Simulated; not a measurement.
# Co4C2, PBE +U: a self-consistent calculation at fixed positions

Program: an electronic-structure code (development build), plane waves with its own PAW datasets. The cell is a slab in vacuum. It was generated, and needn't be a real material.

## Input

Lengths are in Å, energies in eV and positions fractional. Keys for the starting density, mixing and convergence are left out.

```yaml
crystal:
  lattice:
    - [2.870871, 0.0, 0.0]
    - [0.091301, -4.317804, 0.0]
    - [0.0, 0.0, 20.77644476]
  atoms:
    - { symbol: Co, position: [0.008543, 0.267898, 0.59088284], spin: 3.0 }
    - { symbol: Co, position: [0.467292, 0.736908, 0.54442684], spin: 3.0 }
    - { symbol: Co, position: [0.987214, 0.770153, 0.43958621], spin: 3.0 }
    - { symbol: Co, position: [0.519887, 0.230767, 0.48358185], spin: 3.0 }
    - { symbol: C, position: [0.927996, 0.01842, 0.52017924] }
    - { symbol: C, position: [0.488814, 0.530918, 0.40911716] }
kpoints:
  mp_grid: { grid: [6, 4, 1], shift: [0.0, 0.0, 0.0] }
magnetization:
  spin_polarized: true
scf:
  occupations: { method: fermi_dirac }
hamiltonian:
  pseudopotentials: { kind: paw }
  xc: pbe
  hubbard:
    projectors: all-electron-ortho-atomic
    sites: [{ species: Co, l: d, u_eff: 2.62 }]
efield:
  axis: 3
  dipole_correction: true
basis:
  ecutwfc: 420
```

## Result

- Free energy: -20993.1151 eV per cell, -3498.8525 eV per atom (its zero depends on the PAW datasets)
- Energy extrapolated to zero smearing: -20993.0760 eV per cell
- Valence electrons: 76
- k-points at the start of the run: 14
- Spin: collinear
- Total spin moment of the cell: about 4.2 μB

Electrons near each atom are the smooth valence density's integral over a sphere (radii in Å: Co 1.39, C 1.06). The spheres may overlap, only waves up to 11 Å⁻¹ are summed, and the values aren't ionic charges. The spin moments are the program's own, from other spheres that don't overlap.

| Atom | Electrons | Spin moment, μB |
|---|---|---|
| Co 1 | 16.53 | 1.68 |
| Co 2 | 16.97 | 1.49 |
| Co 3 | 17.23 | 1.07 |
| Co 4 | 17.65 | -0.27 |
| C 5 | 4.37 | -0.04 |
| C 6 | 3.57 | -0.14 |

Long-wave Fourier components of the smooth valence density, as its integral over the cell times exp(-iG·r), in electrons:

| h k l | d, Å | Re | Im |
|---|---|---|---|
| 0 0 1 | 20.776 | -70.1 | 4.11 |
| 0 0 2 | 10.388 | 54.2 | -6.47 |
| 0 0 3 | 6.926 | -33.1 | 6.08 |
| 0 0 4 | 5.194 | 12.2 | -3.06 |
| 0 1 0 | 4.318 | 0.79 | 0.33 |
| 0 1 1 | 4.228 | 6.44 | -1.00 |
| 0 1 -1 | 4.228 | -9.24 | -0.91 |
| 0 0 5 | 4.155 | 3.73 | -1.44 |
| 0 1 2 | 3.987 | -9.58 | 2.62 |
| 0 1 -2 | 3.987 | 15.5 | 2.08 |
| 0 1 3 | 3.664 | 7.41 | -3.98 |
| 0 1 -3 | 3.664 | -16.8 | -2.54 |
| 0 0 6 | 3.463 | -12.6 | 5.80 |
| 0 1 4 | 3.320 | -0.58 | 3.57 |

This state isn't known to be the ground state.
